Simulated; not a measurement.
# Sr2I4, PBEsol: a self-consistent calculation at fixed positions

Program: an electronic-structure code (development build), plane waves with its own PAW datasets. The cell is a known structure type with other elements put in, at an estimated volume, with no exact symmetry. It was generated, and needn't be a real material.

## Input

Lengths are in Å, energies in eV and positions fractional. Keys for the starting density, mixing and convergence are left out.

```yaml
crystal:
  lattice:
    - [-3.12955805, 4.80026422, 4.79941002]
    - [6.08125228, 0.05320806, -0.16173574]
    - [3.21634546, 4.93220365, -4.87788991]
  atoms:
    - { symbol: Sr, position: [0.297951, 0.085547, 0.195798] }
    - { symbol: Sr, position: [0.703387, 0.941779, 0.781807] }
    - { symbol: I, position: [0.265542, 0.373405, 0.578153] }
    - { symbol: I, position: [0.856946, 0.251779, 0.256952] }
    - { symbol: I, position: [0.672831, 0.549082, 0.467916] }
    - { symbol: I, position: [0.108196, 0.698365, 0.742782] }
kpoints:
  mp_grid: { grid: [3, 4, 3], shift: [0.5, 0.5, 0.5] }
magnetization:
  spin_polarized: false
scf:
  occupations: { method: fermi_dirac }
  lower_state_search: "off"
hamiltonian:
  pseudopotentials: { kind: paw }
  xc: pbesol
basis:
  ecutwfc: 420
```

## Result

- Free energy: -36717.4118 eV per cell, -6119.5686 eV per atom (its zero depends on the PAW datasets)
- Energy extrapolated to zero smearing: -36717.3628 eV per cell
- Valence electrons: 88
- k-points at the start of the run: 18
- Spin: not polarised

Electrons near each atom are the smooth valence density's integral over a sphere (radii in Å: Sr 1.40, I 1.40). The spheres may overlap, only waves up to 11 Å⁻¹ are summed, and the values aren't ionic charges.

| Atom | Electrons |
|---|---|
| Sr 1 | 7.84 |
| Sr 2 | 7.86 |
| I 3 | 15.10 |
| I 4 | 15.05 |
| I 5 | 15.11 |
| I 6 | 15.06 |

Long-wave Fourier components of the smooth valence density, as its integral over the cell times exp(-iG·r), in electrons:

| h k l | d, Å | Re | Im |
|---|---|---|---|
| 0 0 1 | 6.853 | -25.6 | 4.49 |
| 1 0 0 | 6.747 | 8.18 | 0.72 |
| 1 -1 -1 | 5.248 | -14.6 | -0.38 |
| 0 1 1 | 5.192 | -2.39 | -1.52 |
| 1 -1 0 | 5.114 | -0.01 | 0.23 |
| 0 1 0 | 4.997 | -15.2 | -7.54 |
| 1 0 1 | 4.865 | 21.4 | 1.95 |
| 1 0 -1 | 4.752 | -10.2 | -3.57 |
| 0 1 2 | 3.610 | -28.3 | 1.38 |
| 1 -1 -2 | 3.605 | 27.5 | -0.45 |
| 2 -1 -1 | 3.548 | -14.9 | -4.35 |
| 2 -1 0 | 3.527 | -23.5 | -0.85 |
| 1 1 1 | 3.496 | -29.8 | -5.38 |
| 1 -1 1 | 3.476 | -16.4 | 1.98 |

This state isn't known to be the ground state.
